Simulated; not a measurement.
# Ba2YbReO6, PBE: a self-consistent calculation at fixed positions

Program: an electronic-structure code (development build), plane waves with its own PAW datasets. The cell is strained, with displaced atoms. It was generated, and needn't be a real material.

## Input

Lengths are in Å, energies in eV and positions fractional. Keys for the starting density, mixing and convergence are left out.

```yaml
crystal:
  lattice:
    - [-0.115395, 3.998054, 4.081506]
    - [4.173304, -0.163992, 4.130103]
    - [4.154963, 4.02831, -0.145651]
  atoms:
    - { symbol: Ba, position: [0.272097, 0.246717, 0.243486] }
    - { symbol: Ba, position: [0.75465, 0.738583, 0.764365] }
    - { symbol: Yb, position: [0.46878, 0.525921, 0.513551] }
    - { symbol: Re, position: [0.99339, 0.020296, 0.998014] }
    - { symbol: O, position: [0.73966, 0.2644, 0.247594] }
    - { symbol: O, position: [0.234084, 0.763068, 0.263172] }
    - { symbol: O, position: [0.233054, 0.755673, 0.748025] }
    - { symbol: O, position: [0.741789, 0.240256, 0.76593] }
    - { symbol: O, position: [0.240274, 0.251714, 0.731148] }
    - { symbol: O, position: [0.756704, 0.737733, 0.249139] }
kpoints:
  mp_grid: { grid: [4, 4, 4], shift: [0.0, 0.0, 0.5] }
magnetization:
  spin_polarized: false
scf:
  occupations: { method: fermi_dirac }
  lower_state_search: "off"
hamiltonian:
  pseudopotentials: { kind: paw }
  xc: pbe
basis:
  ecutwfc: 420
```

## Result

- Free energy: -39975.3497 eV per cell, -3997.5350 eV per atom (its zero depends on the PAW datasets)
- Energy extrapolated to zero smearing: -39975.2362 eV per cell
- Valence electrons: 95
- k-points at the start of the run: 32
- Spin: not polarised

Electrons near each atom are the smooth valence density's integral over a sphere (radii in Å: Ba 1.40, Yb 1.40, Re 1.40, O 0.95). The spheres may overlap, only waves up to 11 Å⁻¹ are summed, and the values aren't ionic charges.

| Atom | Electrons |
|---|---|
| Ba 1 | 7.39 |
| Ba 2 | 7.39 |
| Yb 3 | 22.92 |
| Re 4 | 13.70 |
| O 5 | 5.64 |
| O 6 | 5.72 |
| O 7 | 5.71 |
| O 8 | 5.70 |
| O 9 | 5.70 |
| O 10 | 5.65 |

Long-wave Fourier components of the smooth valence density, as the integral over the cell of the density times exp(-iG·r), in electrons:

| h k l | d, Å | Re | Im |
|---|---|---|---|
| 0 1 0 | 4.898 | -8.97 | 1.86 |
| 0 0 1 | 4.867 | -8.42 | 1.74 |
| 1 0 0 | 4.818 | -8.06 | -3.32 |
| 1 1 1 | 4.644 | -8.88 | 0.31 |
| 0 1 1 | 4.219 | 28.5 | -5.75 |
| 1 1 0 | 4.174 | 29.2 | 0.63 |
| 1 0 1 | 4.090 | 29.0 | 5.79 |
| 1 0 -1 | 3.004 | 21.5 | 5.73 |
| 0 1 -1 | 2.993 | 22.1 | -3.08 |
| 1 -1 0 | 2.986 | 21.1 | 3.90 |
| 1 2 1 | 2.932 | 21.2 | -6.45 |
| 1 1 2 | 2.889 | 21.0 | -1.18 |
| 2 1 1 | 2.854 | 20.8 | 0.79 |
| 1 -1 -1 | 2.564 | -5.23 | -5.23 |

This state isn't known to be the ground state.
